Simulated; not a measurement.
# Mg2In4S8, PBE: a self-consistent calculation at fixed positions

Program: an electronic-structure code (development build), plane waves with its own PAW datasets. The cell is strained, with displaced atoms. It was generated, and needn't be a real material.

## Input

Lengths are in Å, energies in eV and positions fractional. Keys for the starting density, mixing and convergence are left out.

```yaml
crystal:
  lattice:
    - [0.020889, 5.082014, 5.117706]
    - [5.301835, -0.057244, 5.195839]
    - [5.29741, 5.155722, -0.052819]
  atoms:
    - { symbol: Mg, position: [0.000693, 0.994373, 0.001779] }
    - { symbol: Mg, position: [0.258306, 0.251152, 0.24892] }
    - { symbol: In, position: [0.62631, 0.628569, 0.621493] }
    - { symbol: In, position: [0.130491, 0.615549, 0.626549] }
    - { symbol: In, position: [0.626955, 0.620435, 0.125784] }
    - { symbol: In, position: [0.625566, 0.127124, 0.625403] }
    - { symbol: S, position: [0.380194, 0.382605, 0.389038] }
    - { symbol: S, position: [0.40292, 0.865396, 0.866418] }
    - { symbol: S, position: [0.383533, 0.388937, 0.84735] }
    - { symbol: S, position: [0.868629, 0.399038, 0.867564] }
    - { symbol: S, position: [0.849713, 0.382316, 0.383572] }
    - { symbol: S, position: [0.865694, 0.868981, 0.860483] }
    - { symbol: S, position: [0.381474, 0.849852, 0.387588] }
    - { symbol: S, position: [0.866395, 0.868171, 0.403066] }
kpoints:
  mp_grid: { grid: [3, 3, 3], shift: [0.5, 0.5, 0.5] }
magnetization:
  spin_polarized: false
scf:
  occupations: { method: fermi_dirac }
  lower_state_search: "off"
hamiltonian:
  pseudopotentials: { kind: paw }
  xc: pbe
basis:
  ecutwfc: 420
```

## Result

- Free energy: -33465.1635 eV per cell, -2390.3688 eV per atom (its zero depends on the PAW datasets)
- Energy extrapolated to zero smearing: -33465.1635 eV per cell
- Valence electrons: 120
- k-points at the start of the run: 14
- Spin: not polarised

Electrons near each atom are the smooth valence density's integral over a sphere (radii in Å: Mg 1.40, In 1.40, S 1.32). The spheres may overlap, only waves up to 11 Å⁻¹ are summed, and the values aren't ionic charges.

| Atom | Electrons |
|---|---|
| Mg 1 | 9.14 |
| Mg 2 | 9.15 |
| In 3 | 11.66 |
| In 4 | 11.68 |
| In 5 | 11.62 |
| In 6 | 11.66 |
| S 7 | 5.54 |
| S 8 | 5.51 |
| S 9 | 5.53 |
| S 10 | 5.51 |
| S 11 | 5.51 |
| S 12 | 5.51 |
| S 13 | 5.50 |
| S 14 | 5.51 |

Long-wave Fourier components of the smooth valence density, as its integral over the cell times exp(-iG·r), in electrons:

| h k l | d, Å | Re | Im |
|---|---|---|---|
| 0 1 0 | 6.065 | -9.59 | 8.67 |
| 0 0 1 | 6.059 | -9.46 | 9.22 |
| 1 1 1 | 5.975 | -8.53 | -9.04 |
| 1 0 0 | 5.943 | -9.34 | 8.72 |
| 0 1 1 | 5.289 | 0.06 | 0.18 |
| 1 1 0 | 5.182 | -0.07 | 0.76 |
| 1 0 1 | 5.146 | 0.67 | 0.23 |
| 1 2 1 | 3.711 | 15.6 | 1.30 |
| 0 1 -1 | 3.699 | 15.7 | 0.28 |
| 1 1 2 | 3.694 | 15.7 | -0.73 |
| 1 0 -1 | 3.692 | 15.6 | -0.15 |
| 1 -1 0 | 3.682 | 15.6 | 0.28 |
| 2 1 1 | 3.606 | 15.5 | -0.92 |
| 0 2 1 | 3.184 | 17.9 | 18.3 |

This state isn't known to be the ground state.
